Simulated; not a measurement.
# Os2O4, PBE: a self-consistent calculation at fixed positions

Program: an electronic-structure code (development build), plane waves with its own PAW datasets. The cell is strained, with displaced atoms. It was generated, and needn't be a real material.

## Input

Lengths are in Å, energies in eV and positions fractional. Keys for the starting density, mixing and convergence are left out.

```yaml
crystal:
  lattice:
    - [4.54944, 0.00764, 0.005069]
    - [0.00764, 4.570029, 0.026769]
    - [0.003586, 0.018939, 3.137914]
  atoms:
    - { symbol: Os, position: [0.028939, 0.023034, 0.013758] }
    - { symbol: Os, position: [0.449235, 0.478971, 0.465722] }
    - { symbol: O, position: [0.338788, 0.333184, 0.00026] }
    - { symbol: O, position: [0.17776, 0.836639, 0.463311] }
    - { symbol: O, position: [0.708341, 0.702358, 0.986656] }
    - { symbol: O, position: [0.822956, 0.206667, 0.489914] }
kpoints:
  mp_grid: { grid: [4, 4, 6], shift: [0.0, 0.5, 0.5] }
magnetization:
  spin_polarized: false
scf:
  occupations: { method: fermi_dirac }
  lower_state_search: "off"
hamiltonian:
  pseudopotentials: { kind: paw }
  xc: pbe
basis:
  ecutwfc: 420
```

## Result

- Free energy: -25031.0142 eV per cell, -4171.8357 eV per atom (its zero depends on the PAW datasets)
- Energy extrapolated to zero smearing: -25030.9529 eV per cell
- Valence electrons: 56
- k-points at the start of the run: 48
- Spin: not polarised

Electrons near each atom are the smooth valence density's integral over a sphere (radii in Å: Os 1.40, O 0.95). The spheres may overlap, only waves up to 11 Å⁻¹ are summed, and the values aren't ionic charges.

| Atom | Electrons |
|---|---|
| Os 1 | 15.65 |
| Os 2 | 15.79 |
| O 3 | 6.09 |
| O 4 | 5.89 |
| O 5 | 5.62 |
| O 6 | 5.74 |

Long-wave Fourier components of the smooth valence density, as its integral over the cell times exp(-iG·r), in electrons:

| h k l | d, Å | Re | Im |
|---|---|---|---|
| 0 1 0 | 4.570 | -0.03 | -3.37 |
| 1 0 0 | 4.549 | 0.94 | -5.21 |
| 1 1 0 | 3.229 | 20.6 | 1.32 |
| 1 -1 0 | 3.219 | 22.1 | 0.32 |
| 0 0 1 | 3.138 | 0.21 | -3.77 |
| 0 1 1 | 2.601 | 8.71 | 1.14 |
| 1 0 1 | 2.586 | 6.47 | 1.69 |
| 1 0 -1 | 2.580 | 9.55 | 1.03 |
| 0 1 -1 | 2.572 | 8.78 | 0.42 |
| 0 2 0 | 2.285 | 3.09 | 2.26 |
| 2 0 0 | 2.275 | 2.22 | 2.97 |
| 1 1 1 | 2.262 | -10.5 | -5.64 |
| 1 -1 -1 | 2.255 | 11.7 | -0.12 |
| 1 1 -1 | 2.239 | -11.2 | 0.42 |

This state isn't known to be the ground state.
